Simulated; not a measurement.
# Yb2Sr3TeO5, PBE: a self-consistent calculation at fixed positions

Program: an electronic-structure code (development build), plane waves with its own PAW datasets. The cell is a known structure type with other elements put in, then strained and with its atoms displaced. It was generated, and needn't be a real material.

## Input

Lengths are in Å, energies in eV and positions fractional. Keys for the starting density, mixing and convergence are left out.

```yaml
crystal:
  lattice:
    - [4.32204, -0.007212, -0.002048]
    - [-0.007212, 4.304129, -0.002302]
    - [-0.005521, -0.006208, 11.622559]
  atoms:
    - { symbol: Yb, position: [0.496394, 0.495793, 0.177162] }
    - { symbol: Yb, position: [0.499917, 0.511761, 0.821017] }
    - { symbol: Sr, position: [0.999472, 0.995774, 0.995012] }
    - { symbol: Sr, position: [0.007714, 0.995934, 0.3398] }
    - { symbol: Sr, position: [0.002649, 0.994318, 0.661958] }
    - { symbol: Te, position: [0.507409, 0.500597, 0.492688] }
    - { symbol: O, position: [0.005346, 0.49849, 0.197795] }
    - { symbol: O, position: [0.506821, 0.999577, 0.200653] }
    - { symbol: O, position: [0.995395, 0.490141, 0.797549] }
    - { symbol: O, position: [0.497504, 0.00478, 0.803106] }
    - { symbol: O, position: [0.50311, 0.506507, 0.995765] }
kpoints:
  mp_grid: { grid: [4, 4, 2], shift: [0.0, 0.5, 0.0] }
magnetization:
  spin_polarized: false
scf:
  occupations: { method: fermi_dirac }
  lower_state_search: "off"
hamiltonian:
  pseudopotentials: { kind: paw }
  xc: pbe
basis:
  ecutwfc: 420
```

## Result

- Free energy: -48055.5866 eV per cell, -4368.6897 eV per atom (its zero depends on the PAW datasets)
- Energy extrapolated to zero smearing: -48055.3449 eV per cell
- Valence electrons: 124
- k-points at the start of the run: 16
- Spin: not polarised

Electrons near each atom are the smooth valence density's integral over a sphere (radii in Å: Yb 1.40, Sr 1.40, Te 1.40, O 0.95). The spheres may overlap, only waves up to 11 Å⁻¹ are summed, and the values aren't ionic charges.

| Atom | Electrons |
|---|---|
| Yb 1 | 22.42 |
| Yb 2 | 22.51 |
| Sr 3 | 7.90 |
| Sr 4 | 8.02 |
| Sr 5 | 8.02 |
| Te 6 | 14.17 |
| O 7 | 5.65 |
| O 8 | 5.66 |
| O 9 | 5.66 |
| O 10 | 5.67 |
| O 11 | 5.70 |

Long-wave Fourier components of the smooth valence density, as its integral over the cell times exp(-iG·r), in electrons:

| h k l | d, Å | Re | Im |
|---|---|---|---|
| 0 0 1 | 11.623 | 17.7 | -0.09 |
| 0 0 2 | 5.811 | -24.4 | 1.78 |
| 1 0 0 | 4.322 | -37.0 | -0.05 |
| 0 1 0 | 4.304 | -36.9 | 1.22 |
| 1 0 -1 | 4.052 | -10.1 | -0.98 |
| 1 0 1 | 4.050 | -11.1 | 0.24 |
| 0 1 -1 | 4.038 | -9.05 | -0.11 |
| 0 1 1 | 4.035 | -11.7 | 0.82 |
| 0 0 3 | 3.874 | -41.8 | -1.49 |
| 1 0 -2 | 3.470 | 7.03 | 1.95 |
| 1 0 2 | 3.466 | 6.61 | -0.12 |
| 0 1 -2 | 3.461 | 8.10 | 0.24 |
| 0 1 2 | 3.457 | 5.87 | -0.02 |
| 1 -1 0 | 3.055 | 42.8 | 0.51 |

This state isn't known to be the ground state.
